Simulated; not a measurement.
# Si2UCu2, a composed functional: a self-consistent calculation at fixed positions

Program: an electronic-structure code (development build), plane waves with its own PAW datasets. The cell matches entry 1534211 of the Crystallography Open Database, at 1.010 times its volume per atom.

## Input

Lengths are in Å, energies in eV and positions fractional. Keys for the starting density, mixing and convergence are left out.

```yaml
crystal:
  lattice:
    - [-1.99677316, 1.99677316, 4.98516163]
    - [1.99677316, -1.99677316, 4.98516163]
    - [1.99677316, 1.99677316, -4.98516163]
  atoms:
    - { symbol: Si, position: [0.382, 0.382, 0.0] }
    - { symbol: Si, position: [0.618, 0.618, 0.0] }
    - { symbol: U, position: [0.0, 0.0, 0.0] }
    - { symbol: Cu, position: [0.75, 0.25, 0.5] }
    - { symbol: Cu, position: [0.25, 0.75, 0.5] }
kpoints:
  mp_grid: { grid: [5, 5, 6], shift: [0.5, 0.5, 0.5] }
magnetization:
  spin_polarized: false
scf:
  occupations: { method: fermi_dirac }
  lower_state_search: standard
hamiltonian:
  pseudopotentials: { kind: paw }
  xc: { exchange: r2scan, correlation: pbesol }
basis:
  ecutwfc: 500
```

## Result

- Free energy: -28670.5904 eV per cell, -5734.1181 eV per atom (its zero depends on the PAW datasets)
- Energy extrapolated to zero smearing: -28670.4643 eV per cell
- Valence electrons: 60
- k-points at the start of the run: 45
- Spin: not polarised

Electrons near each atom are the smooth valence density's integral over a sphere (radii in Å: Si 1.40, U 1.40, Cu 1.40). The spheres may overlap, only waves up to 11 Å⁻¹ are summed, and the values aren't ionic charges.

| Atom | Electrons |
|---|---|
| Si 1 | 3.72 |
| Si 2 | 3.72 |
| U 3 | 10.82 |
| Cu 4 | 18.82 |
| Cu 5 | 18.82 |

Long-wave Fourier components of the smooth valence density, as the integral over the cell of the density times exp(-iG·r), in electrons:

| h k l | d, Å | Re | Im |
|---|---|---|---|
| 1 1 -1 | 4.985 | -24.1 | 0.00 |
| 0 1 0 | 3.707 | 4.66 | 0.00 |
| 0 1 -1 | 3.707 | 4.66 | 0.00 |
| 1 0 0 | 3.707 | 4.66 | 0.00 |
| 1 0 -1 | 3.707 | 4.66 | 0.00 |
| 0 0 1 | 2.824 | -21.8 | 0.00 |
| 1 -1 0 | 2.824 | -21.8 | 0.00 |
| 1 2 -2 | 2.555 | 4.72 | 0.00 |
| 1 2 -1 | 2.555 | 4.72 | 0.00 |
| 2 1 -2 | 2.555 | 4.72 | 0.00 |
| 2 1 -1 | 2.555 | 4.72 | 0.00 |
| 2 2 -2 | 2.493 | 29.1 | 0.00 |
| 0 2 -1 | 2.457 | 30.0 | 0.00 |
| 1 1 0 | 2.457 | 30.0 | 0.00 |

This state isn't known to be the ground state.
